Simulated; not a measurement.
# Ba4Bi4V2, r2SCAN: a self-consistent calculation at fixed positions

Program: an electronic-structure code (development build), plane waves with its own PAW datasets. The cell is a known structure type with other elements put in, at an estimated volume. It was generated, and needn't be a real material.

## Input

Lengths are in Å, energies in eV and positions fractional. Keys for the starting density, mixing and convergence are left out.

```yaml
crystal:
  lattice:
    - [0.0, 0.0, 7.05563686]
    - [7.12879035, -3.62286827, 3.52781843]
    - [7.12879035, 3.62286827, -3.52781843]
  atoms:
    - { symbol: Ba, position: [0.29327, 0.07086, 0.6574] }
    - { symbol: Ba, position: [0.70673, 0.92914, 0.3426] }
    - { symbol: Ba, position: [0.20673, 0.6574, 0.07086] }
    - { symbol: Ba, position: [0.79327, 0.3426, 0.92914] }
    - { symbol: Bi, position: [0.28871, 0.82502, 0.40244] }
    - { symbol: Bi, position: [0.71129, 0.17498, 0.59756] }
    - { symbol: Bi, position: [0.21129, 0.40244, 0.82502] }
    - { symbol: Bi, position: [0.78871, 0.59756, 0.17498] }
    - { symbol: V, position: [0.25, 0.5, 0.5] }
    - { symbol: V, position: [0.75, 0.5, 0.5] }
kpoints:
  mp_grid: { grid: [4, 3, 3], shift: [0.5, 0.5, 0.5] }
magnetization:
  spin_polarized: false
scf:
  occupations: { method: gaussian, width: 0.0805 }
  lower_state_search: "off"
hamiltonian:
  pseudopotentials: { kind: paw }
  xc: r2scan
basis:
  ecutwfc: 500
```

## Result

- Free energy: -79341.3805 eV per cell, -7934.1380 eV per atom (its zero depends on the PAW datasets)
- Energy extrapolated to zero smearing: -79341.3652 eV per cell
- Valence electrons: 126
- k-points at the start of the run: 12
- Spin: not polarised

Electrons near each atom are the smooth valence density's integral over a sphere (radii in Å: Ba 1.40, Bi 1.40, V 1.40). The spheres may overlap, only waves up to 11 Å⁻¹ are summed, and the values aren't ionic charges.

| Atom | Electrons |
|---|---|
| Ba 1 | 7.37 |
| Ba 2 | 7.37 |
| Ba 3 | 7.37 |
| Ba 4 | 7.37 |
| Bi 5 | 13.04 |
| Bi 6 | 13.04 |
| Bi 7 | 13.04 |
| Bi 8 | 13.04 |
| V 9 | 11.91 |
| V 10 | 11.91 |

Long-wave Fourier components of the smooth valence density, as its integral over the cell times exp(-iG·r), in electrons:

| h k l | d, Å | Re | Im |
|---|---|---|---|
| 0 1 1 | 7.129 | 27.0 | 0.00 |
| 0 0 1 | 6.460 | -27.4 | 0.00 |
| 0 1 0 | 6.460 | -27.4 | 0.00 |
| 1 0 -2 | 4.123 | -20.1 | 0.00 |
| 1 1 1 | 4.123 | -20.1 | 0.00 |
| 1 2 0 | 4.123 | 20.1 | 0.00 |
| 1 -1 -1 | 4.123 | 20.1 | 0.00 |
| 0 1 2 | 3.974 | -18.8 | 0.00 |
| 0 2 1 | 3.974 | -18.8 | 0.00 |
| 0 1 -1 | 3.623 | -30.8 | 0.00 |
| 0 2 2 | 3.564 | -34.8 | 0.00 |
| 2 1 -1 | 3.528 | 36.4 | 0.00 |
| 0 0 2 | 3.230 | 14.8 | 0.00 |
| 0 2 0 | 3.230 | 14.8 | 0.00 |

This state isn't known to be the ground state.
